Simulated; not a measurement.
# Os2Cr4O8, PBEsol: a self-consistent calculation at fixed positions

Program: an electronic-structure code (development build), plane waves with its own PAW datasets. The cell is a known structure type with other elements put in, at an estimated volume. It was generated, and needn't be a real material.

## Input

Lengths are in Å, energies in eV and positions fractional. Keys for the starting density, mixing and convergence are left out.

```yaml
crystal:
  lattice:
    - [2.94117725, 0.0, 0.0]
    - [1.47058913, -4.85398738, 0.0]
    - [0.0, 0.0, -9.94504768]
  atoms:
    - { symbol: Os, position: [0.1128, 0.7744, 0.75] }
    - { symbol: Os, position: [0.8872, 0.2256, 0.25] }
    - { symbol: Cr, position: [0.3686, 0.2628, 0.9286] }
    - { symbol: Cr, position: [0.6314, 0.7372, 0.4286] }
    - { symbol: Cr, position: [0.6314, 0.7372, 0.0714] }
    - { symbol: Cr, position: [0.3686, 0.2628, 0.5714] }
    - { symbol: O, position: [0.0, 0.0, 0.0] }
    - { symbol: O, position: [0.0, 0.0, 0.5] }
    - { symbol: O, position: [0.4656, 0.0688, 0.75] }
    - { symbol: O, position: [0.5344, 0.9312, 0.25] }
    - { symbol: O, position: [0.264, 0.472, 0.3891] }
    - { symbol: O, position: [0.736, 0.528, 0.8891] }
    - { symbol: O, position: [0.736, 0.528, 0.6109] }
    - { symbol: O, position: [0.264, 0.472, 0.1109] }
kpoints:
  mp_grid: { grid: [6, 4, 2], shift: [0.0, 0.5, 0.0] }
magnetization:
  spin_polarized: false
scf:
  occupations: { method: fermi_dirac }
  lower_state_search: "off"
hamiltonian:
  pseudopotentials: { kind: paw }
  xc: pbesol
basis:
  ecutwfc: 420
```

## Result

- Free energy: -40373.8718 eV per cell, -2883.8480 eV per atom (its zero depends on the PAW datasets)
- Energy extrapolated to zero smearing: -40373.4162 eV per cell
- Valence electrons: 136
- k-points at the start of the run: 24
- Spin: not polarised

Electrons near each atom are the smooth valence density's integral over a sphere (radii in Å: Os 1.40, Cr 1.40, O 0.95). The spheres may overlap, only waves up to 11 Å⁻¹ are summed, and the values aren't ionic charges.

| Atom | Electrons |
|---|---|
| Os 1 | 14.71 |
| Os 2 | 14.71 |
| Cr 3 | 13.91 |
| Cr 4 | 13.91 |
| Cr 5 | 13.91 |
| Cr 6 | 13.91 |
| O 7 | 5.64 |
| O 8 | 5.64 |
| O 9 | 5.72 |
| O 10 | 5.72 |
| O 11 | 5.66 |
| O 12 | 5.66 |
| O 13 | 5.66 |
| O 14 | 5.66 |

Long-wave Fourier components of the smooth valence density, as its integral over the cell times exp(-iG·r), in electrons:

| h k l | d, Å | Re | Im |
|---|---|---|---|
| 0 0 2 | 4.973 | 7.84 | 0.00 |
| 0 1 0 | 4.854 | -0.57 | 0.00 |
| 0 1 1 | 4.362 | -2.12 | 0.00 |
| 0 1 -1 | 4.362 | 2.12 | 0.00 |
| 0 1 2 | 3.473 | -7.57 | 0.00 |
| 0 1 -2 | 3.473 | -7.57 | 0.00 |
| 1 0 0 | 2.815 | -12.5 | 0.00 |
| 1 1 0 | 2.815 | -12.5 | 0.00 |
| 0 1 3 | 2.737 | 44.0 | 0.00 |
| 0 1 -3 | 2.737 | -44.0 | 0.00 |
| 1 0 1 | 2.708 | 13.0 | 0.00 |
| 1 0 -1 | 2.708 | -13.0 | 0.00 |
| 1 1 1 | 2.708 | -13.0 | 0.00 |
| 1 1 -1 | 2.708 | 13.0 | 0.00 |

This state isn't known to be the ground state.
